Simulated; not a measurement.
# Sb3Tb, PBE: a self-consistent calculation at fixed positions

Program: an electronic-structure code (development build), plane waves with its own PAW datasets. The cell is a known structure type with other elements put in, at an estimated volume. It was generated, and needn't be a real material.

## Input

Lengths are in Å, energies in eV and positions fractional. Keys for the starting density, mixing and convergence are left out.

```yaml
crystal:
  lattice:
    - [4.782215, 0.0, 0.0]
    - [0.0, 4.782215, 0.0]
    - [0.0, 0.0, 4.782215]
  atoms:
    - { symbol: Sb, position: [0.0, 0.5, 0.5] }
    - { symbol: Sb, position: [0.5, 0.0, 0.5] }
    - { symbol: Sb, position: [0.5, 0.5, 0.0] }
    - { symbol: Tb, position: [0.0, 0.0, 0.0] }
kpoints:
  mp_grid: { grid: [4, 4, 4], shift: [0.0, 0.0, 0.0] }
magnetization:
  spin_polarized: false
scf:
  occupations: { method: fermi_dirac }
  lower_state_search: "off"
hamiltonian:
  pseudopotentials: { kind: paw }
  xc: pbe
basis:
  ecutwfc: 420
```

## Result

- Free energy: -29394.3239 eV per cell, -7348.5810 eV per atom (its zero depends on the PAW datasets)
- Energy extrapolated to zero smearing: -29393.9140 eV per cell
- Valence electrons: 64
- k-points at the start of the run: 10
- Spin: not polarised

Electrons near each atom are the smooth valence density's integral over a sphere (radii in Å: Sb 1.40, Tb 1.40). The spheres may overlap, only waves up to 11 Å⁻¹ are summed, and the values aren't ionic charges.

| Atom | Electrons |
|---|---|
| Sb 1 | 13.03 |
| Sb 2 | 13.03 |
| Sb 3 | 13.03 |
| Tb 4 | 16.85 |

Long-wave Fourier components of the smooth valence density, as its integral over the cell times exp(-iG·r), in electrons:

| h k l | d, Å | Re | Im |
|---|---|---|---|
| 0 0 1 | 4.782 | 3.32 | 0.00 |
| 0 1 0 | 4.782 | 3.32 | 0.00 |
| 1 0 0 | 4.782 | 3.32 | 0.00 |
| 0 1 1 | 3.381 | 2.89 | 0.00 |
| 0 1 -1 | 3.381 | 2.89 | 0.00 |
| 1 0 1 | 3.381 | 2.89 | 0.00 |
| 1 0 -1 | 3.381 | 2.89 | 0.00 |
| 1 1 0 | 3.381 | 2.89 | 0.00 |
| 1 -1 0 | 3.381 | 2.89 | 0.00 |
| 1 1 1 | 2.761 | 35.6 | 0.00 |
| 1 1 -1 | 2.761 | 35.6 | 0.00 |
| 1 -1 1 | 2.761 | 35.6 | 0.00 |
| 1 -1 -1 | 2.761 | 35.6 | 0.00 |
| 0 0 2 | 2.391 | 31.0 | 0.00 |

This state isn't known to be the ground state.
